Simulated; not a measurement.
# N2Ti2I2, PBE0: a self-consistent calculation at fixed positions

Program: an electronic-structure code (development build), plane waves with its own PAW datasets. The cell matches entry 1537488 of the Crystallography Open Database, at 1.041 times its volume per atom.

## Input

Lengths are in Å, energies in eV and positions fractional. Keys for the starting density, mixing and convergence are left out.

```yaml
crystal:
  lattice:
    - [3.994183, 0.0, 0.0]
    - [0.0, 3.562434, 0.0]
    - [0.0, 0.0, 9.075847]
  atoms:
    - { symbol: "N", position: [0.0, 0.0, 0.97] }
    - { symbol: "N", position: [0.5, 0.5, 0.03] }
    - { symbol: Ti, position: [0.0, 0.5, 0.08], spin: 1.0 }
    - { symbol: Ti, position: [0.5, 0.0, 0.92], spin: 1.0 }
    - { symbol: I, position: [0.0, 0.0, 0.315] }
    - { symbol: I, position: [0.5, 0.5, 0.685] }
kpoints:
  mp_grid: { grid: [5, 5, 2], shift: [0, 0, 0] }
magnetization:
  spin_polarized: true
scf:
  occupations: { method: fermi_dirac }
hamiltonian:
  pseudopotentials: { kind: paw }
  xc: pbe0
total_charge: -2
basis:
  ecutwfc: 420
```

## Result

- Free energy: -20787.5439 eV per cell, -3464.5907 eV per atom (its zero depends on the PAW datasets)
- Energy extrapolated to zero smearing: -20787.5424 eV per cell
- Valence electrons: 70
- k-points at the start of the run: 18
- Spin: collinear
- Total spin moment of the cell: about 2.0 μB

Electrons near each atom are the smooth valence density's integral over a sphere (radii in Å: N 1.02, Ti 1.40, I 1.40). The spheres may overlap, only waves up to 11 Å⁻¹ are summed, and the values aren't ionic charges. The spin moments are the program's own, from other spheres that don't overlap.

| Atom | Electrons | Spin moment, μB |
|---|---|---|
| N 1 | 5.09 | -0.04 |
| N 2 | 5.09 | -0.04 |
| Ti 3 | 11.63 | 0.67 |
| Ti 4 | 11.63 | 0.67 |
| I 5 | 15.38 | 0.02 |
| I 6 | 15.38 | 0.02 |

Long-wave Fourier components of the smooth valence density, as its integral over the cell times exp(-iG·r), in electrons:

| h k l | d, Å | Re | Im |
|---|---|---|---|
| 0 0 1 | 9.076 | 16.6 | 0.00 |
| 0 0 2 | 4.538 | 0.03 | 0.00 |
| 1 0 1 | 3.656 | 0.00 | -28.1 |
| 1 0 -1 | 3.656 | 0.00 | 28.1 |
| 0 1 1 | 3.316 | 0.00 | -11.2 |
| 0 1 -1 | 3.316 | 0.00 | 11.2 |
| 0 0 3 | 3.025 | 26.3 | 0.00 |
| 1 0 2 | 2.998 | 0.00 | 5.21 |
| 1 0 -2 | 2.998 | 0.00 | -5.21 |
| 0 1 2 | 2.802 | 0.00 | 28.1 |
| 0 1 -2 | 2.802 | 0.00 | -28.1 |
| 1 1 0 | 2.659 | 11.2 | 0.00 |
| 1 -1 0 | 2.659 | 11.2 | 0.00 |
| 1 1 1 | 2.551 | -12.1 | 0.00 |

This state isn't known to be the ground state. A hybrid can settle in a wrong state on a partly filled d or f shell, so these values are doubtful.
